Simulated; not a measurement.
# ScO2Cu, PBE: a self-consistent calculation at fixed positions

Program: an electronic-structure code (development build), plane waves with its own PAW datasets. The cell is strained, with displaced atoms. It was generated, and needn't be a real material.

## Input

Lengths are in Å, energies in eV and positions fractional. Keys for the starting density, mixing and convergence are left out.

```yaml
crystal:
  lattice:
    - [1.616547, 2.767154, 0.029325]
    - [-1.668816, 2.797331, -0.031135]
    - [-1.544287, 0.940648, 5.678371]
  atoms:
    - { symbol: Sc, position: [0.431324, 0.998064, 0.497286] }
    - { symbol: O, position: [0.144241, 0.785877, 0.333429] }
    - { symbol: O, position: [0.972296, 0.170779, 0.721626] }
    - { symbol: Cu, position: [0.956212, 0.905938, 0.043466] }
kpoints:
  mp_grid: { grid: [6, 7, 3], shift: [0.0, 0.5, 0.0] }
magnetization:
  spin_polarized: false
scf:
  occupations: { method: fermi_dirac }
  lower_state_search: "off"
hamiltonian:
  pseudopotentials: { kind: paw }
  xc: pbe
basis:
  ecutwfc: 420
```

## Result

- Free energy: -9899.0672 eV per cell, -2474.7668 eV per atom (its zero depends on the PAW datasets)
- Energy extrapolated to zero smearing: -9899.0672 eV per cell
- Valence electrons: 42
- k-points at the start of the run: 64
- Spin: not polarised

Electrons near each atom are the smooth valence density's integral over a sphere (radii in Å: Sc 1.40, O 0.95, Cu 1.40). The spheres may overlap, only waves up to 11 Å⁻¹ are summed, and the values aren't ionic charges.

| Atom | Electrons |
|---|---|
| Sc 1 | 10.34 |
| O 2 | 5.88 |
| O 3 | 5.68 |
| Cu 4 | 19.15 |

Long-wave Fourier components of the smooth valence density, as its integral over the cell times exp(-iG·r), in electrons:

| h k l | d, Å | Re | Im |
|---|---|---|---|
| 0 0 1 | 5.706 | 3.95 | -4.12 |
| 0 0 2 | 2.853 | 12.0 | -4.98 |
| 0 1 1 | 2.797 | 13.9 | 3.95 |
| 1 0 0 | 2.782 | 15.0 | -1.37 |
| 1 1 0 | 2.746 | 10.2 | 6.55 |
| 0 1 0 | 2.731 | 20.3 | 8.22 |
| 1 1 1 | 2.646 | 18.7 | 9.09 |
| 1 0 -1 | 2.641 | 18.3 | 9.10 |
| 1 0 1 | 2.381 | 12.5 | 5.24 |
| 0 1 2 | 2.338 | 11.4 | 2.10 |
| 1 1 -1 | 2.333 | 3.59 | 14.0 |
| 0 1 -1 | 2.226 | -3.44 | 7.32 |
| 1 1 2 | 2.159 | 1.85 | 5.40 |
| 1 0 -2 | 2.137 | -2.52 | 7.26 |

This state isn't known to be the ground state.
